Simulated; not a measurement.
# Ir4Se8, a composed functional +U: a self-consistent calculation at fixed positions

Program: an electronic-structure code (development build), plane waves with its own PAW datasets. The cell is a slab in vacuum. It was generated, and needn't be a real material.

## Input

Lengths are in Å, energies in eV and positions fractional. Keys for the starting density, mixing and convergence are left out.

```yaml
crystal:
  lattice:
    - [6.137257, 0.0, 0.0]
    - [-0.250741, 8.384824, 0.0]
    - [0.0, 0.0, 20.3390652]
  atoms:
    - { symbol: Ir, position: [0.008977, 0.683284, 0.52885382] }
    - { symbol: Ir, position: [0.534983, 0.931773, 0.42915839] }
    - { symbol: Ir, position: [0.523007, 0.43345, 0.43579281] }
    - { symbol: Ir, position: [0.041251, 0.196101, 0.52097142] }
    - { symbol: Se, position: [0.362553, 0.2131, 0.47347548] }
    - { symbol: Se, position: [0.106931, 0.548001, 0.42338204] }
    - { symbol: Se, position: [0.933347, 0.932849, 0.4716694] }
    - { symbol: Se, position: [0.657899, 0.581487, 0.54147388] }
    - { symbol: Se, position: [0.654279, 0.192629, 0.58208502] }
    - { symbol: Se, position: [0.882666, 0.285724, 0.41791498] }
    - { symbol: Se, position: [0.109272, 0.41524, 0.57993013] }
    - { symbol: Se, position: [0.338669, 0.787856, 0.53909652] }
kpoints:
  mp_grid: { grid: [3, 2, 1], shift: [0.0, 0.0, 0.0] }
magnetization:
  spin_polarized: false
scf:
  occupations: { method: fermi_dirac }
  lower_state_search: "off"
hamiltonian:
  pseudopotentials: { kind: paw }
  xc: { exchange: { rpw86: 0.45, pbe: 0.55 }, correlation: pbe }
  hubbard:
    projectors: all-electron-ortho-atomic
    sites: [{ species: Ir, l: d, u_eff: 1.13 }]
efield:
  axis: 3
  dipole_correction: true
basis:
  ecutwfc: 420
```

## Result

- Free energy: -91742.5885 eV per cell, -7645.2157 eV per atom (its zero depends on the PAW datasets)
- Energy extrapolated to zero smearing: -91742.4176 eV per cell
- Valence electrons: 196
- k-points at the start of the run: 4
- Spin: not polarised

Electrons near each atom are the smooth valence density's integral over a sphere (radii in Å: Ir 1.40, Se 1.40). The spheres may overlap, only waves up to 11 Å⁻¹ are summed, and the values aren't ionic charges.

| Atom | Electrons |
|---|---|
| Ir 1 | 16.34 |
| Ir 2 | 15.55 |
| Ir 3 | 15.95 |
| Ir 4 | 16.38 |
| Se 5 | 15.53 |
| Se 6 | 14.86 |
| Se 7 | 15.09 |
| Se 8 | 15.06 |
| Se 9 | 14.70 |
| Se 10 | 14.97 |
| Se 11 | 15.19 |
| Se 12 | 15.17 |

Eigenvalues of the Hubbard occupation matrices (for one spin):

- Ir 1 5d: 0.64 0.67 0.86 0.88 0.94
- Ir 2 5d: 0.59 0.65 0.92 0.95 0.96
- Ir 3 5d: 0.57 0.73 0.90 0.92 0.94
- Ir 4 5d: 0.63 0.65 0.86 0.90 0.93

Long-wave Fourier components of the smooth valence density, as its integral over the cell times exp(-iG·r), in electrons:

| h k l | d, Å | Re | Im |
|---|---|---|---|
| 0 0 1 | 20.339 | -181 | -5.74 |
| 0 0 2 | 10.169 | 140 | 9.32 |
| 0 1 0 | 8.385 | -19.0 | -18.7 |
| 0 1 1 | 7.752 | 14.4 | 13.4 |
| 0 1 -1 | 7.752 | 17.5 | 17.1 |
| 0 0 3 | 6.780 | -85.9 | -9.39 |
| 0 1 2 | 6.469 | -3.74 | -1.98 |
| 0 1 -2 | 6.469 | -11.9 | -10.0 |
| 1 0 0 | 6.135 | 13.0 | -0.96 |
| 1 0 1 | 5.873 | -11.5 | 4.64 |
| 1 0 -1 | 5.873 | -13.6 | -0.61 |
| 0 1 3 | 5.272 | -10.9 | -12.1 |
| 0 1 -3 | 5.272 | 4.92 | 1.32 |
| 1 0 2 | 5.253 | 9.60 | -9.90 |

This state isn't known to be the ground state.
